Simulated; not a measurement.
# Li4Tl2Mg2, r2SCAN: a self-consistent calculation at fixed positions

Program: an electronic-structure code (development build), plane waves with its own PAW datasets. The cell is a known structure type with other elements put in, at an estimated volume, with no exact symmetry. It was generated, and needn't be a real material.

## Input

Lengths are in Å, energies in eV and positions fractional. Keys for the starting density, mixing and convergence are left out.

```yaml
crystal:
  lattice:
    - [-3.43365643, 7.01654733, 3.29674519]
    - [3.46952665, -0.06506566, 3.46274873]
    - [3.38803637, 3.47725182, 0.01642462]
  atoms:
    - { symbol: Li, position: [0.121255, 0.380049, 0.252727] }
    - { symbol: Li, position: [0.615814, 0.86123, 0.248989] }
    - { symbol: Li, position: [0.390646, 0.152112, 0.724502] }
    - { symbol: Li, position: [0.876004, 0.611395, 0.755137] }
    - { symbol: Tl, position: [0.236079, 0.751251, 0.51624] }
    - { symbol: Tl, position: [0.742868, 0.241695, 0.506826] }
    - { symbol: Mg, position: [0.004044, 0.02838, 0.973967] }
    - { symbol: Mg, position: [0.493409, 0.488994, 0.019581] }
kpoints:
  mp_grid: { grid: [3, 4, 5], shift: [0.5, 0.0, 0.5] }
magnetization:
  spin_polarized: false
scf:
  occupations: { method: fermi_dirac, width: 0.0314 }
  lower_state_search: "off"
hamiltonian:
  pseudopotentials: { kind: paw }
  xc: r2scan
basis:
  ecutwfc: 500
```

## Result

- Free energy: -27592.0552 eV per cell, -3449.0069 eV per atom (its zero depends on the PAW datasets)
- Energy extrapolated to zero smearing: -27592.0510 eV per cell
- Valence electrons: 58
- k-points at the start of the run: 31
- Spin: not polarised

Electrons near each atom are the smooth valence density's integral over a sphere (radii in Å: Li 1.40, Tl 1.40, Mg 1.40). The spheres may overlap, only waves up to 11 Å⁻¹ are summed, and the values aren't ionic charges.

| Atom | Electrons |
|---|---|
| Li 1 | 2.65 |
| Li 2 | 2.62 |
| Li 3 | 2.65 |
| Li 4 | 2.64 |
| Tl 5 | 11.33 |
| Tl 6 | 11.32 |
| Mg 7 | 8.76 |
| Mg 8 | 8.77 |

Long-wave Fourier components of the smooth valence density, as its integral over the cell times exp(-iG·r), in electrons:

| h k l | d, Å | Re | Im |
|---|---|---|---|
| 1 0 0 | 7.877 | 0.27 | -0.47 |
| 1 0 1 | 4.199 | 0.16 | 2.02 |
| 0 1 0 | 4.186 | -0.17 | -2.18 |
| 0 1 1 | 4.137 | -0.76 | 0.49 |
| 1 -1 0 | 4.068 | -2.39 | 0.21 |
| 1 1 1 | 3.969 | -2.45 | -0.71 |
| 0 0 1 | 3.941 | -2.41 | 1.57 |
| 2 0 0 | 3.938 | -1.00 | -2.10 |
| 2 0 1 | 3.508 | 23.1 | 1.37 |
| 1 -1 -1 | 3.418 | 22.5 | 2.68 |
| 1 1 0 | 3.412 | 22.5 | 0.80 |
| 2 -1 0 | 3.227 | -1.32 | 0.68 |
| 2 1 1 | 3.150 | 0.90 | -0.60 |
| 1 0 -1 | 3.096 | -0.32 | -2.30 |

This state isn't known to be the ground state.
